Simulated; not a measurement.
# PrGa3Cu, a composed functional: a self-consistent calculation at fixed positions

Program: an electronic-structure code (development build), plane waves with its own PAW datasets. The cell is a crystal's, with a point defect. It was generated, and needn't be a real material.

## Input

Lengths are in Å, energies in eV and positions fractional. Keys for the starting density, mixing and convergence are left out.

```yaml
crystal:
  lattice:
    - [-0.01081, 4.290309, 0.015859]
    - [4.245282, -0.01081, -0.029655]
    - [2.154185, 2.11999, -5.340844]
  atoms:
    - { symbol: Pr, position: [0.12313, 0.114744, 0.693156] }
    - { symbol: Ga, position: [0.472624, 0.519087, 0.967348] }
    - { symbol: Cu, position: [0.844412, 0.407944, 0.21661] }
    - { symbol: Ga, position: [0.403895, 0.885859, 0.17315] }
    - { symbol: Ga, position: [0.796188, 0.761146, 0.477249] }
kpoints:
  mp_grid: { grid: [5, 5, 4], shift: [0.0, 0.5, 0.0] }
magnetization:
  spin_polarized: false
scf:
  occupations: { method: methfessel_paxton, width: 0.2297 }
  lower_state_search: "off"
hamiltonian:
  pseudopotentials: { kind: paw }
  xc: { exchange: { rpw86: 0.69, b88: 0.31 }, correlation: pbe }
basis:
  ecutwfc: 420
```

## Result

- Free energy: -25052.3697 eV per cell, -5010.4739 eV per atom (its zero depends on the PAW datasets)
- Energy extrapolated to zero smearing: -25052.3610 eV per cell
- Valence electrons: 71
- k-points at the start of the run: 51
- Spin: not polarised

Electrons near each atom are the smooth valence density's integral over a sphere (radii in Å: Pr 1.40, Ga 1.40, Cu 1.40). The spheres may overlap, only waves up to 11 Å⁻¹ are summed, and the values aren't ionic charges.

| Atom | Electrons |
|---|---|
| Pr 1 | 10.37 |
| Ga 2 | 12.30 |
| Cu 3 | 18.57 |
| Ga 4 | 12.20 |
| Ga 5 | 12.19 |

Long-wave Fourier components of the smooth valence density, as its integral over the cell times exp(-iG·r), in electrons:

| h k l | d, Å | Re | Im |
|---|---|---|---|
| 0 0 1 | 5.333 | 5.38 | -17.3 |
| 1 0 0 | 3.990 | -1.21 | 10.3 |
| 1 0 1 | 3.970 | -2.25 | -8.30 |
| 0 1 1 | 3.963 | -8.72 | 3.61 |
| 0 1 0 | 3.925 | -9.55 | 4.51 |
| 1 -1 0 | 3.025 | 0.64 | -4.33 |
| 1 1 1 | 3.010 | -0.51 | -2.27 |
| 1 0 -1 | 2.748 | -25.3 | -8.23 |
| 0 1 2 | 2.745 | -6.47 | 9.09 |
| 1 0 2 | 2.728 | -14.3 | -0.92 |
| 0 1 -1 | 2.707 | -11.1 | -12.4 |
| 0 0 2 | 2.667 | -4.83 | -9.81 |
| 1 -1 -1 | 2.648 | -3.45 | -20.9 |
| 1 1 2 | 2.627 | -14.9 | 26.4 |

This state isn't known to be the ground state.
